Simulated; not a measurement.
# Cl2Ce2N2, PBE with on-site exact exchange: a self-consistent calculation at fixed positions

Program: an electronic-structure code (development build), plane waves with its own PAW datasets. The cell is a known structure type with other elements put in, at an estimated volume. It was generated, and needn't be a real material.

## Input

Lengths are in Å, energies in eV and positions fractional. Keys for the starting density, mixing and convergence are left out.

```yaml
crystal:
  lattice:
    - [4.19588215, 0.0, 0.0]
    - [0.0, 4.19588215, 0.0]
    - [0.0, 0.0, 7.18224419]
  atoms:
    - { symbol: Cl, position: [0.0, 0.5, 0.66] }
    - { symbol: Cl, position: [0.5, 0.0, 0.34] }
    - { symbol: Ce, position: [0.0, 0.5, 0.16] }
    - { symbol: Ce, position: [0.5, 0.0, 0.84] }
    - { symbol: "N", position: [0.0, 0.0, 0.0] }
    - { symbol: "N", position: [0.5, 0.5, 0.0] }
kpoints:
  mp_grid: { grid: [4, 4, 3], shift: [0.5, 0.5, 0.5] }
magnetization:
  spin_polarized: true
scf:
  occupations: { method: fermi_dirac }
hamiltonian:
  pseudopotentials: { kind: paw }
  xc: pbe
  hubbard:
    projectors: all-electron-ortho-atomic
    sites: [{ species: Ce, l: f, exx: { coeff: 0.11 } }]
basis:
  ecutwfc: 420
```

## Result

- Free energy: -16086.7206 eV per cell, -2681.1201 eV per atom (its zero depends on the PAW datasets)
- Energy extrapolated to zero smearing: -16086.7140 eV per cell
- Valence electrons: 48
- k-points at the start of the run: 6
- Spin: collinear, with every site's spin moment under 0.01 μB

Electrons near each atom are the smooth valence density's integral over a sphere (radii in Å: Cl 1.28, Ce 1.40, N 1.02). The spheres may overlap, only waves up to 11 Å⁻¹ are summed, and the values aren't ionic charges.

| Atom | Electrons |
|---|---|
| Cl 1 | 6.20 |
| Cl 2 | 6.20 |
| Ce 3 | 9.26 |
| Ce 4 | 9.26 |
| N 5 | 4.78 |
| N 6 | 4.78 |

Long-wave Fourier components of the smooth valence density, as its integral over the cell times exp(-iG·r), in electrons:

| h k l | d, Å | Re | Im |
|---|---|---|---|
| 0 0 1 | 7.182 | 13.4 | 0.00 |
| 0 1 1 | 3.623 | 0.00 | 2.43 |
| 0 1 -1 | 3.623 | 0.00 | -2.43 |
| 1 0 1 | 3.623 | 0.00 | -2.43 |
| 1 0 -1 | 3.623 | 0.00 | 2.43 |
| 0 0 2 | 3.591 | -0.55 | 0.00 |
| 1 1 0 | 2.967 | -8.79 | 0.00 |
| 1 -1 0 | 2.967 | -8.79 | 0.00 |
| 1 1 1 | 2.742 | 5.62 | 0.00 |
| 1 1 -1 | 2.742 | 5.62 | 0.00 |
| 1 -1 1 | 2.742 | 5.62 | 0.00 |
| 1 -1 -1 | 2.742 | 5.62 | 0.00 |
| 0 1 2 | 2.728 | 0.00 | 12.4 |
| 0 1 -2 | 2.728 | 0.00 | -12.4 |

This state isn't known to be the ground state. An open f shell has many self-consistent states, and a run often ends in a higher one.
